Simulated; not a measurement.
# Eu2Rb2O4, r2SCAN: a self-consistent calculation at fixed positions

Program: an electronic-structure code (development build), plane waves with its own PAW datasets. The cell is strained, with displaced atoms. It was generated, and needn't be a real material.

## Input

Lengths are in Å, energies in eV and positions fractional. Keys for the starting density, mixing and convergence are left out.

```yaml
crystal:
  lattice:
    - [5.245154, 3.066712, -0.009509]
    - [-1.717211, 3.012717, 0.007392]
    - [1.732984, 1.028901, 6.334731]
  atoms:
    - { symbol: Eu, position: [0.985272, 0.484749, 0.487741] }
    - { symbol: Eu, position: [0.485639, 0.995829, 0.501635] }
    - { symbol: Rb, position: [0.011186, 0.027312, 0.980764] }
    - { symbol: Rb, position: [0.510897, 0.487702, 0.004614] }
    - { symbol: O, position: [0.2828, 0.500389, 0.67667] }
    - { symbol: O, position: [0.790471, 0.029391, 0.649825] }
    - { symbol: O, position: [0.215185, 0.019236, 0.339892] }
    - { symbol: O, position: [0.724833, 0.520203, 0.326244] }
kpoints:
  mp_grid: { grid: [3, 5, 3], shift: [0.0, 0.0, 0.0] }
magnetization:
  spin_polarized: true
scf:
  occupations: { method: fermi_dirac, width: 0.0151 }
hamiltonian:
  pseudopotentials: { kind: paw }
  xc: r2scan
basis:
  ecutwfc: 500
```

## Result

- Free energy: -26399.4728 eV per cell, -3299.9341 eV per atom (its zero depends on the PAW datasets)
- Energy extrapolated to zero smearing: -26399.4728 eV per cell
- Valence electrons: 76
- k-points at the start of the run: 23
- Spin: collinear
- Total spin moment of the cell: about 12.0 μB

Electrons near each atom are the smooth valence density's integral over a sphere (radii in Å: Eu 1.40, Rb 1.40, O 0.95). The spheres may overlap, only waves up to 11 Å⁻¹ are summed, and the values aren't ionic charges. The spin moments are the program's own, from other spheres that don't overlap.

| Atom | Electrons | Spin moment, μB |
|---|---|---|
| Eu 1 | 15.13 | 5.80 |
| Eu 2 | 14.99 | 5.91 |
| Rb 3 | 7.53 | 0.00 |
| Rb 4 | 7.52 | 0.00 |
| O 5 | 5.73 | -0.07 |
| O 6 | 5.77 | -0.08 |
| O 7 | 5.76 | -0.08 |
| O 8 | 5.74 | -0.07 |

Long-wave Fourier components of the smooth valence density, as its integral over the cell times exp(-iG·r), in electrons:

| h k l | d, Å | Re | Im |
|---|---|---|---|
| 0 0 1 | 6.338 | -26.4 | -0.46 |
| 1 0 0 | 5.793 | 0.63 | 0.02 |
| 1 0 1 | 5.112 | 0.47 | -0.73 |
| 1 0 -1 | 3.749 | -1.45 | -0.04 |
| 0 1 0 | 3.467 | -0.12 | -2.85 |
| 1 0 2 | 3.219 | 0.98 | 3.77 |
| 0 0 2 | 3.169 | 19.5 | 2.02 |
| 0 1 1 | 3.047 | -0.36 | 1.33 |
| 0 1 -1 | 3.037 | -1.85 | -1.04 |
| 2 0 1 | 2.998 | -8.32 | -4.93 |
| 1 1 0 | 2.987 | -7.19 | -4.35 |
| 1 -1 0 | 2.963 | -6.74 | -0.42 |
| 2 0 0 | 2.896 | 9.76 | 2.97 |
| 1 1 1 | 2.885 | 9.26 | 4.85 |

This state isn't known to be the ground state.
